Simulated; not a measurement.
# Sc2Cl2, r2SCAN: a self-consistent calculation at fixed positions

Program: an electronic-structure code (development build), plane waves with its own PAW datasets. The cell is a known structure type with other elements put in, at an estimated volume. It was generated, and needn't be a real material.

## Input

Lengths are in Å, energies in eV and positions fractional. Keys for the starting density, mixing and convergence are left out.

```yaml
crystal:
  lattice:
    - [3.786412, 0.0, 0.0]
    - [-1.893206, 3.279133, 0.0]
    - [-1.893206, 1.093044, 8.489727]
  atoms:
    - { symbol: Sc, position: [0.22101, 0.77899, 0.66303] }
    - { symbol: Sc, position: [0.77899, 0.22101, 0.33697] }
    - { symbol: Cl, position: [0.3843, 0.6157, 0.1529] }
    - { symbol: Cl, position: [0.6157, 0.3843, 0.8471] }
kpoints:
  mp_grid: { grid: [6, 6, 2], shift: [0.0, 0.0, 0.5] }
magnetization:
  spin_polarized: false
scf:
  occupations: { method: fermi_dirac }
  lower_state_search: "off"
hamiltonian:
  pseudopotentials: { kind: paw }
  xc: r2scan
basis:
  ecutwfc: 500
```

## Result

- Free energy: -6454.3116 eV per cell, -1613.5779 eV per atom (its zero depends on the PAW datasets)
- Energy extrapolated to zero smearing: -6454.2305 eV per cell
- Valence electrons: 36
- k-points at the start of the run: 21
- Spin: not polarised

Electrons near each atom are the smooth valence density's integral over a sphere (radii in Å: Sc 1.40, Cl 1.28). The spheres may overlap, only waves up to 11 Å⁻¹ are summed, and the values aren't ionic charges.

| Atom | Electrons |
|---|---|
| Sc 1 | 9.26 |
| Sc 2 | 9.26 |
| Cl 3 | 6.25 |
| Cl 4 | 6.25 |

Long-wave Fourier components of the smooth valence density, as its integral over the cell times exp(-iG·r), in electrons:

| h k l | d, Å | Re | Im |
|---|---|---|---|
| 0 0 1 | 8.490 | -3.14 | 0.00 |
| 0 0 2 | 4.245 | -10.3 | 0.00 |
| 0 1 0 | 3.252 | -3.37 | 0.00 |
| 1 0 0 | 3.252 | -3.37 | 0.00 |
| 1 -1 -1 | 3.252 | -3.37 | 0.00 |
| 0 1 1 | 3.175 | -11.3 | 0.00 |
| 1 0 -1 | 3.175 | -11.3 | 0.00 |
| 1 -1 0 | 3.175 | -11.3 | 0.00 |
| 0 1 -1 | 2.915 | 2.46 | 0.00 |
| 1 0 1 | 2.915 | 2.46 | 0.00 |
| 1 -1 -2 | 2.915 | 2.46 | 0.00 |
| 0 0 3 | 2.830 | 5.49 | 0.00 |
| 0 1 2 | 2.757 | 14.6 | 0.00 |
| 1 0 -2 | 2.757 | 14.6 | 0.00 |

This state isn't known to be the ground state.
